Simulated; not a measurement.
# CsIO3, PBE: a self-consistent calculation at fixed positions

Program: an electronic-structure code (development build), plane waves with its own PAW datasets. The cell is strained, with displaced atoms. It was generated, and needn't be a real material.

## Input

Lengths are in Å, energies in eV and positions fractional. Keys for the starting density, mixing and convergence are left out.

```yaml
crystal:
  lattice:
    - [3.293982, 1.907346, 2.706058]
    - [-3.307675, 1.949657, 2.692906]
    - [0.029796, -3.823938, 2.676094]
  atoms:
    - { symbol: Cs, position: [0.305967, 0.313086, 0.303195] }
    - { symbol: I, position: [0.795433, 0.803492, 0.801412] }
    - { symbol: O, position: [0.811512, 0.398999, 0.818579] }
    - { symbol: O, position: [0.808375, 0.814296, 0.407881] }
    - { symbol: O, position: [0.400312, 0.804413, 0.823137] }
kpoints:
  mp_grid: { grid: [4, 4, 4], shift: [0.5, 0.0, 0.0] }
magnetization:
  spin_polarized: false
scf:
  occupations: { method: fermi_dirac, width: 0.1157 }
  lower_state_search: "off"
hamiltonian:
  pseudopotentials: { kind: paw }
  xc: pbe
basis:
  ecutwfc: 420
```

## Result

- Free energy: -14882.9659 eV per cell, -2976.5932 eV per atom (its zero depends on the PAW datasets)
- Energy extrapolated to zero smearing: -14882.9659 eV per cell
- Valence electrons: 44
- k-points at the start of the run: 32
- Spin: not polarised

Electrons near each atom are the smooth valence density's integral over a sphere (radii in Å: Cs 1.40, I 1.40, O 0.95). The spheres may overlap, only waves up to 11 Å⁻¹ are summed, and the values aren't ionic charges.

| Atom | Electrons |
|---|---|
| Cs 1 | 6.71 |
| I 2 | 15.73 |
| O 3 | 5.63 |
| O 4 | 5.68 |
| O 5 | 5.68 |

Long-wave Fourier components of the smooth valence density, as the integral over the cell of the density times exp(-iG·r), in electrons:

| h k l | d, Å | Re | Im |
|---|---|---|---|
| 0 1 0 | 4.689 | 1.69 | 14.0 |
| 1 0 0 | 4.670 | 1.33 | 14.1 |
| 0 0 1 | 4.667 | 2.43 | 13.9 |
| 0 1 -1 | 3.334 | 10.9 | -0.14 |
| 1 1 0 | 3.317 | -12.2 | 2.71 |
| 1 0 1 | 3.305 | -12.9 | 2.43 |
| 1 -1 0 | 3.301 | 10.9 | 1.08 |
| 1 0 -1 | 3.297 | 10.8 | -0.02 |
| 0 1 1 | 3.282 | -12.5 | 2.88 |
| 1 1 -1 | 2.716 | -3.68 | -3.01 |
| 1 -1 1 | 2.711 | -4.77 | -2.09 |
| 1 1 1 | 2.692 | 6.98 | -6.44 |
| 1 -1 -1 | 2.679 | -3.93 | 2.27 |
| 0 2 0 | 2.345 | -11.3 | 14.5 |

This state isn't known to be the ground state.
